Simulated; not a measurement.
# SmNi2Sn2, a composed functional: a self-consistent calculation at fixed positions

Program: an electronic-structure code (development build), plane waves with its own PAW datasets. The cell is disordered. It was generated, and needn't be a real material.

## Input

Lengths are in Å, energies in eV and positions fractional. Keys for the starting density, mixing and convergence are left out.

```yaml
crystal:
  lattice:
    - [4.705239, -0.05878, -0.001555]
    - [-0.386613, 4.562365, -0.083699]
    - [0.12028, -0.116504, 4.817332]
  atoms:
    - { symbol: Sm, position: [0.465939, 0.902151, 0.624313] }
    - { symbol: Ni, position: [0.935522, 0.848004, 0.004655] }
    - { symbol: Ni, position: [0.127891, 0.363728, 0.937309] }
    - { symbol: Sn, position: [0.94099, 0.528562, 0.487321] }
    - { symbol: Sn, position: [0.604091, 0.265035, 0.129055] }
kpoints:
  mp_grid: { grid: [4, 4, 4], shift: [0.5, 0.0, 0.0] }
magnetization:
  spin_polarized: false
scf:
  occupations: { method: gaussian, width: 0.0693 }
  lower_state_search: "off"
hamiltonian:
  pseudopotentials: { kind: paw }
  xc:
    exchange: { pbe: { weight: 1.0, kappa: 0.712, mu: 0.1225 } }
    correlation: lyp
basis:
  ecutwfc: 420
```

## Result

- Free energy: -31587.4839 eV per cell, -6317.4968 eV per atom (its zero depends on the PAW datasets)
- Energy extrapolated to zero smearing: -31587.4369 eV per cell
- Valence electrons: 80
- k-points at the start of the run: 32
- Spin: not polarised

Electrons near each atom are the smooth valence density's integral over a sphere (radii in Å: Sm 1.40, Ni 1.38, Sn 1.40). The spheres may overlap, only waves up to 11 Å⁻¹ are summed, and the values aren't ionic charges.

| Atom | Electrons |
|---|---|
| Sm 1 | 13.81 |
| Ni 2 | 17.55 |
| Ni 3 | 17.72 |
| Sn 4 | 12.51 |
| Sn 5 | 12.58 |

Long-wave Fourier components of the smooth valence density, as its integral over the cell times exp(-iG·r), in electrons:

| h k l | d, Å | Re | Im |
|---|---|---|---|
| 0 0 1 | 4.814 | 18.8 | 5.41 |
| 1 0 0 | 4.683 | 15.5 | 2.82 |
| 0 1 0 | 4.554 | -3.16 | -1.03 |
| 1 -1 0 | 3.433 | -7.89 | -1.77 |
| 1 0 1 | 3.392 | 25.7 | -0.59 |
| 0 1 -1 | 3.380 | 8.03 | -13.0 |
| 1 0 -1 | 3.322 | 6.01 | -3.32 |
| 0 1 1 | 3.241 | -3.27 | -6.83 |
| 1 1 0 | 3.119 | -19.5 | 10.9 |
| 1 -1 1 | 2.860 | 8.92 | 0.89 |
| 1 -1 -1 | 2.735 | 33.1 | 4.09 |
| 1 1 -1 | 2.636 | -3.28 | 32.3 |
| 1 1 1 | 2.600 | 12.9 | 9.11 |
| 0 0 2 | 2.407 | 26.6 | -4.40 |

This state isn't known to be the ground state.
